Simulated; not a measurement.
# Cu4AgN, a composed functional: a self-consistent calculation at fixed positions

Program: an electronic-structure code (development build), plane waves with its own PAW datasets. The cell is a known structure type with other elements put in, at an estimated volume. It was generated, and needn't be a real material.

## Input

Lengths are in Å, energies in eV and positions fractional. Keys for the starting density, mixing and convergence are left out.

```yaml
crystal:
  lattice:
    - [0.0, 3.32170291, 3.32170291]
    - [3.32170291, 0.0, 3.32170291]
    - [3.32170291, 3.32170291, 0.0]
  atoms:
    - { symbol: Cu, position: [0.625, 0.625, 0.625], spin: 1.0 }
    - { symbol: Cu, position: [0.125, 0.625, 0.625], spin: 1.0 }
    - { symbol: Cu, position: [0.625, 0.625, 0.125], spin: 1.0 }
    - { symbol: Cu, position: [0.625, 0.125, 0.625], spin: 1.0 }
    - { symbol: Ag, position: [0.0, 0.0, 0.0] }
    - { symbol: "N", position: [0.25, 0.25, 0.25] }
kpoints:
  mp_grid: { grid: [3, 3, 3], shift: [0, 0, 0] }
magnetization:
  spin_polarized: true
scf:
  occupations: { method: cold, width: 0.1286 }
hamiltonian:
  pseudopotentials: { kind: paw }
  xc:
    exchange: pbe
    correlation: pbe
    exx: { coeff: 0.139, omega: 0.286 }
basis:
  ecutwfc: 420
```

## Result

The hybrid ran on the mesh above. Its free energy and density were then corrected to a 5×5×5 mesh, by adding the change that a PBE run showed between the two meshes.

- Free energy: -34468.8352 eV per cell, -5744.8059 eV per atom (its zero depends on the PAW datasets)
- Valence electrons: 100
- k-points at the start of the run: 4
- Spin: collinear, with every site's spin moment under 0.01 μB

Electrons near each atom are the smooth valence density's integral over a sphere (radii in Å: Cu 1.40, Ag 1.40, N 1.02). The spheres may overlap, only waves up to 11 Å⁻¹ are summed, and the values aren't ionic charges.

| Atom | Electrons |
|---|---|
| Cu 1 | 18.77 |
| Cu 2 | 18.77 |
| Cu 3 | 18.77 |
| Cu 4 | 18.77 |
| Ag 5 | 18.05 |
| N 6 | 4.28 |

Long-wave Fourier components of the smooth valence density, as its integral over the cell times exp(-iG·r), in electrons:

| h k l | d, Å | Re | Im |
|---|---|---|---|
| 0 1 0 | 3.836 | -8.01 | 18.7 |
| 1 0 0 | 3.836 | -8.01 | 18.7 |
| 0 0 1 | 3.836 | -8.01 | 18.7 |
| 1 1 1 | 3.836 | -8.01 | -18.7 |
| 1 1 0 | 3.322 | 9.90 | 0.00 |
| 0 1 1 | 3.322 | 9.90 | 0.00 |
| 1 0 1 | 3.322 | 9.90 | 0.00 |
| 1 -1 0 | 2.349 | 12.7 | 0.00 |
| 0 1 -1 | 2.349 | 12.7 | 0.00 |
| 1 0 -1 | 2.349 | 12.7 | 0.00 |
| 1 2 1 | 2.349 | 12.7 | 0.00 |
| 2 1 1 | 2.349 | 12.7 | 0.00 |
| 1 1 2 | 2.349 | 12.7 | 0.00 |
| 0 2 1 | 2.003 | 24.5 | 18.0 |

This state isn't known to be the ground state.
